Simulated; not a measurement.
# RhCe2In8, PBE: a self-consistent calculation at fixed positions

Program: an electronic-structure code (development build), plane waves with its own PAW datasets. The cell matches entry 4000239 of the Crystallography Open Database, at 1.000 times its volume per atom.

## Input

Lengths are in Å, energies in eV and positions fractional. Keys for the starting density, mixing and convergence are left out.

```yaml
crystal:
  lattice:
    - [4.666843, 0.0, 0.0]
    - [0.0, 4.666843, 0.0]
    - [0.0, 0.0, 12.246588]
  atoms:
    - { symbol: Rh, position: [0.0, 0.0, 0.0] }
    - { symbol: Ce, position: [0.0, 0.0, 0.30704] }
    - { symbol: Ce, position: [0.0, 0.0, 0.69296] }
    - { symbol: In, position: [0.5, 0.0, 0.5] }
    - { symbol: In, position: [0.0, 0.5, 0.5] }
    - { symbol: In, position: [0.5, 0.0, 0.11944] }
    - { symbol: In, position: [0.0, 0.5, 0.11944] }
    - { symbol: In, position: [0.5, 0.0, 0.88056] }
    - { symbol: In, position: [0.0, 0.5, 0.88056] }
    - { symbol: In, position: [0.5, 0.5, 0.30563] }
    - { symbol: In, position: [0.5, 0.5, 0.69437] }
kpoints:
  mp_grid: { grid: [4, 4, 2], shift: [0.0, 0.0, 0.5] }
magnetization:
  spin_polarized: false
scf:
  occupations: { method: fermi_dirac }
  lower_state_search: "off"
hamiltonian:
  pseudopotentials: { kind: paw }
  xc: pbe
basis:
  ecutwfc: 420
```

## Result

- Free energy: -64341.7091 eV per cell, -5849.2463 eV per atom (its zero depends on the PAW datasets)
- Energy extrapolated to zero smearing: -64341.4631 eV per cell
- Valence electrons: 145
- k-points at the start of the run: 6
- Spin: not polarised

Electrons near each atom are the smooth valence density's integral over a sphere (radii in Å: Rh 1.40, Ce 1.40, In 1.40). The spheres may overlap, only waves up to 11 Å⁻¹ are summed, and the values aren't ionic charges.

| Atom | Electrons |
|---|---|
| Rh 1 | 16.32 |
| Ce 2 | 9.38 |
| Ce 3 | 9.38 |
| In 4 | 11.47 |
| In 5 | 11.47 |
| In 6 | 11.54 |
| In 7 | 11.54 |
| In 8 | 11.54 |
| In 9 | 11.54 |
| In 10 | 11.49 |
| In 11 | 11.49 |

Long-wave Fourier components of the smooth valence density, as its integral over the cell times exp(-iG·r), in electrons:

| h k l | d, Å | Re | Im |
|---|---|---|---|
| 0 0 1 | 12.247 | 11.6 | 0.00 |
| 0 0 2 | 6.123 | 9.43 | 0.00 |
| 0 1 0 | 4.667 | 9.44 | 0.00 |
| 1 0 0 | 4.667 | 9.44 | 0.00 |
| 0 1 1 | 4.361 | 15.2 | 0.00 |
| 0 1 -1 | 4.361 | 15.2 | 0.00 |
| 1 0 1 | 4.361 | 15.2 | 0.00 |
| 1 0 -1 | 4.361 | 15.2 | 0.00 |
| 0 0 3 | 4.082 | -0.89 | 0.00 |
| 0 1 2 | 3.712 | 16.9 | 0.00 |
| 0 1 -2 | 3.712 | 16.9 | 0.00 |
| 1 0 2 | 3.712 | 16.9 | 0.00 |
| 1 0 -2 | 3.712 | 16.9 | 0.00 |
| 1 1 0 | 3.300 | -10.7 | 0.00 |

This state isn't known to be the ground state.
